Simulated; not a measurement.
# Se3SAs4Ho4, PBE: a self-consistent calculation at fixed positions

Program: an electronic-structure code (development build), plane waves with its own PAW datasets. The cell is a crystal's, with a point defect. It was generated, and needn't be a real material.

## Input

Lengths are in Å, energies in eV and positions fractional. Keys for the starting density, mixing and convergence are left out.

```yaml
crystal:
  lattice:
    - [4.04596, 0.022695, 0.00762]
    - [0.022698, 4.008707, -0.005381]
    - [0.033317, -0.023525, 17.370451]
  atoms:
    - { symbol: Se, position: [0.242302, 0.755707, 0.183223] }
    - { symbol: Se, position: [0.24807, 0.747955, 0.690237] }
    - { symbol: Se, position: [0.766101, 0.235309, 0.816466] }
    - { symbol: S, position: [0.751136, 0.260648, 0.312942] }
    - { symbol: As, position: [0.232027, 0.270865, 0.997972] }
    - { symbol: As, position: [0.271522, 0.240371, 0.499307] }
    - { symbol: As, position: [0.76344, 0.737865, 0.998342] }
    - { symbol: As, position: [0.726463, 0.767204, 0.500278] }
    - { symbol: Ho, position: [0.242544, 0.742708, 0.359121], spin: 4.0 }
    - { symbol: Ho, position: [0.261187, 0.768587, 0.860182], spin: 4.0 }
    - { symbol: Ho, position: [0.749777, 0.248517, 0.641595], spin: -4.0 }
    - { symbol: Ho, position: [0.7446, 0.241828, 0.137439], spin: -4.0 }
kpoints:
  mp_grid: { grid: [5, 5, 1], shift: [0.5, 0.0, 0.5] }
magnetization:
  spin_polarized: true
scf:
  occupations: { method: cold, width: 0.0384 }
hamiltonian:
  pseudopotentials: { kind: paw }
  xc: pbe
basis:
  ecutwfc: 420
```

## Result

- Free energy: -82026.9840 eV per cell, -6835.5820 eV per atom (its zero depends on the PAW datasets)
- Energy extrapolated to zero smearing: -82026.9840 eV per cell
- Valence electrons: 198
- k-points at the start of the run: 13
- Spin: collinear
- Total spin moment of the cell: about 0.0 μB

Electrons near each atom are the smooth valence density's integral over a sphere (radii in Å: Se 1.40, S 1.32, As 1.40, Ho 1.40). The spheres may overlap, only waves up to 11 Å⁻¹ are summed, and the values aren't ionic charges. The spin moments are the program's own, from other spheres that don't overlap.

| Atom | Electrons | Spin moment, μB |
|---|---|---|
| Se 1 | 15.07 | -0.02 |
| Se 2 | 15.08 | -0.02 |
| Se 3 | 15.09 | 0.02 |
| S 4 | 5.28 | 0.02 |
| As 5 | 13.92 | 0.00 |
| As 6 | 13.91 | 0.00 |
| As 7 | 13.92 | 0.00 |
| As 8 | 13.92 | 0.00 |
| Ho 9 | 18.70 | 3.74 |
| Ho 10 | 18.78 | 3.74 |
| Ho 11 | 18.74 | -3.73 |
| Ho 12 | 18.74 | -3.75 |

Long-wave Fourier components of the smooth valence density, as its integral over the cell times exp(-iG·r), in electrons:

| h k l | d, Å | Re | Im |
|---|---|---|---|
| 0 0 1 | 17.370 | 5.31 | 9.85 |
| 0 0 2 | 8.685 | 6.67 | -5.85 |
| 0 0 3 | 5.790 | -8.91 | -4.47 |
| 0 0 4 | 4.343 | -14.6 | 9.57 |
| 1 0 0 | 4.046 | 0.16 | -8.89 |
| 0 1 0 | 4.008 | 2.86 | 8.86 |
| 1 0 1 | 3.944 | -3.33 | 3.13 |
| 1 0 -1 | 3.937 | 12.9 | 3.68 |
| 0 1 -1 | 3.908 | -9.61 | -5.46 |
| 0 1 1 | 3.904 | 6.64 | -1.09 |
| 1 0 2 | 3.673 | 28.4 | 7.40 |
| 1 0 -2 | 3.662 | -32.7 | 6.16 |
| 0 1 -2 | 3.643 | 28.5 | -7.27 |
| 0 1 2 | 3.636 | -31.5 | -6.18 |

This state isn't known to be the ground state. An open f shell has many self-consistent states, and a run often ends in a higher one.
